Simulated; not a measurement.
# IrLa2In8, a composed functional: a self-consistent calculation at fixed positions

Program: an electronic-structure code (development build), plane waves with its own PAW datasets. The cell is a slab in vacuum. It was generated, and needn't be a real material.

## Input

Lengths are in Å, energies in eV and positions fractional. Keys for the starting density, mixing and convergence are left out.

```yaml
crystal:
  lattice:
    - [4.331232, 0.0, 0.0]
    - [0.036557, 12.742457, 0.0]
    - [0.0, 0.0, 19.30714503]
  atoms:
    - { symbol: Ir, position: [0.008874, 0.492197, 0.44183858] }
    - { symbol: La, position: [0.005051, 0.801147, 0.44158113] }
    - { symbol: La, position: [0.005257, 0.192046, 0.4409433] }
    - { symbol: In, position: [0.018351, 0.982901, 0.55804738] }
    - { symbol: In, position: [0.504052, 0.997787, 0.44025152] }
    - { symbol: In, position: [0.502486, 0.612747, 0.44430521] }
    - { symbol: In, position: [0.027291, 0.604357, 0.55974848] }
    - { symbol: In, position: [0.498853, 0.377599, 0.44229271] }
    - { symbol: In, position: [0.015351, 0.362589, 0.55936264] }
    - { symbol: In, position: [0.514314, 0.785261, 0.55809791] }
    - { symbol: In, position: [0.510512, 0.178455, 0.55956751] }
kpoints:
  mp_grid: { grid: [4, 2, 1], shift: [0.0, 0.0, 0.0] }
magnetization:
  spin_polarized: false
scf:
  occupations: { method: cold, width: 0.0127 }
  lower_state_search: "off"
hamiltonian:
  pseudopotentials: { kind: paw }
  xc: { exchange: pbe, correlation: lda }
efield:
  axis: 3
  dipole_correction: true
basis:
  ecutwfc: 420
```

## Result

- Free energy: -69882.6959 eV per cell, -6352.9724 eV per atom (its zero depends on the PAW datasets)
- Energy extrapolated to zero smearing: -69882.6959 eV per cell
- Valence electrons: 143
- k-points at the start of the run: 6
- Spin: not polarised

Electrons near each atom are the smooth valence density's integral over a sphere (radii in Å: Ir 1.40, La 1.40, In 1.40). The spheres may overlap, only waves up to 11 Å⁻¹ are summed, and the values aren't ionic charges.

| Atom | Electrons |
|---|---|
| Ir 1 | 16.08 |
| La 2 | 8.29 |
| La 3 | 8.30 |
| In 4 | 11.44 |
| In 5 | 11.55 |
| In 6 | 11.68 |
| In 7 | 11.49 |
| In 8 | 11.71 |
| In 9 | 11.47 |
| In 10 | 11.48 |
| In 11 | 11.47 |

Long-wave Fourier components of the smooth valence density, as its integral over the cell times exp(-iG·r), in electrons:

| h k l | d, Å | Re | Im |
|---|---|---|---|
| 0 0 1 | 19.307 | -131 | -4.11 |
| 0 1 0 | 12.742 | -13.0 | -0.66 |
| 0 1 1 | 10.635 | 11.6 | 6.59 |
| 0 1 -1 | 10.635 | 12.7 | -5.55 |
| 0 0 2 | 9.654 | 98.9 | 7.04 |
| 0 1 2 | 7.695 | -8.55 | -11.3 |
| 0 1 -2 | 7.695 | -10.5 | 11.0 |
| 0 0 3 | 6.436 | -55.5 | -8.21 |
| 0 2 0 | 6.371 | 10.5 | 0.02 |
| 0 2 1 | 6.050 | -8.51 | -7.53 |
| 0 2 -1 | 6.050 | -10.9 | 7.50 |
| 0 1 3 | 5.745 | 4.61 | 14.1 |
| 0 1 -3 | 5.745 | 7.02 | -14.6 |
| 0 2 2 | 5.317 | 5.40 | 13.6 |

This state isn't known to be the ground state.
